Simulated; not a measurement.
# Pb2Ti2O6, r2SCAN +U: a self-consistent calculation at fixed positions

Program: an electronic-structure code (development build), plane waves with its own PAW datasets. The cell matches entry 9011190 of the Crystallography Open Database, at 1.017 times its volume per atom.

## Input

Lengths are in Å, energies in eV and positions fractional. Keys for the starting density, mixing and convergence are left out.

```yaml
crystal:
  lattice:
    - [3.91700526, 0.0, 4.19456456]
    - [0.0, 3.91700526, 0.0]
    - [3.91700526, 0.0, -4.19456456]
  atoms:
    - { symbol: Pb, position: [0.0, 0.0, 0.0] }
    - { symbol: Pb, position: [0.5, 0.0, 0.5] }
    - { symbol: Ti, position: [0.02, 0.5, 0.48] }
    - { symbol: Ti, position: [0.52, 0.5, 0.98] }
    - { symbol: O, position: [0.309, 0.5, 0.191] }
    - { symbol: O, position: [0.809, 0.5, 0.691] }
    - { symbol: O, position: [0.0605, 0.0, 0.4395] }
    - { symbol: O, position: [0.5605, 0.0, 0.9395] }
    - { symbol: O, position: [0.3105, 0.5, 0.6895] }
    - { symbol: O, position: [0.8105, 0.5, 0.1895] }
kpoints:
  mp_grid: { grid: [3, 5, 3], shift: [0.5, 0.5, 0.5] }
magnetization:
  spin_polarized: false
scf:
  occupations: { method: gaussian, width: 0.0123 }
hamiltonian:
  pseudopotentials: { kind: paw }
  xc: r2scan
  hubbard:
    projectors: all-electron-ortho-atomic
    sites: [{ species: Ti, l: d, u_eff: 6.77 }]
basis:
  ecutwfc: 500
```

## Result

- Free energy: -32260.7366 eV per cell, -3226.0737 eV per atom (its zero depends on the PAW datasets)
- Energy extrapolated to zero smearing: -32260.7366 eV per cell
- Valence electrons: 88
- k-points at the start of the run: 12
- Spin: not polarised

Electrons near each atom are the smooth valence density's integral over a sphere (radii in Å: Pb 1.40, Ti 1.40, O 0.95). The spheres may overlap, only waves up to 11 Å⁻¹ are summed, and the values aren't ionic charges.

| Atom | Electrons |
|---|---|
| Pb 1 | 11.83 |
| Pb 2 | 11.83 |
| Ti 3 | 11.76 |
| Ti 4 | 11.76 |
| O 5 | 5.76 |
| O 6 | 5.76 |
| O 7 | 5.78 |
| O 8 | 5.78 |
| O 9 | 5.78 |
| O 10 | 5.78 |

Eigenvalues of the Hubbard occupation matrices (for one spin):

- Ti 3 3d: 0.11 0.16 0.16 0.27 0.29
- Ti 4 3d: 0.11 0.16 0.16 0.27 0.29

Long-wave Fourier components of the smooth valence density, as its integral over the cell times exp(-iG·r), in electrons:

| h k l | d, Å | Re | Im |
|---|---|---|---|
| 1 0 -1 | 4.195 | -4.93 | 11.6 |
| 0 1 0 | 3.917 | -8.43 | 0.00 |
| 1 0 1 | 3.917 | -8.43 | 0.00 |
| 0 0 2 | 2.863 | 20.9 | -2.57 |
| 1 1 -1 | 2.863 | 20.9 | 2.57 |
| 1 -1 -1 | 2.863 | 20.9 | 2.57 |
| 2 0 0 | 2.863 | 20.9 | 2.57 |
| 1 1 1 | 2.770 | 18.2 | 0.00 |
| 1 -1 1 | 2.770 | 18.2 | 0.00 |
| 0 1 2 | 2.311 | 16.1 | 12.4 |
| 0 1 -2 | 2.311 | 16.1 | -12.4 |
| 2 1 0 | 2.311 | 16.1 | -12.4 |
| 2 -1 0 | 2.311 | 16.1 | -12.4 |
| 2 0 -2 | 2.097 | 19.3 | -24.5 |

This state isn't known to be the ground state.
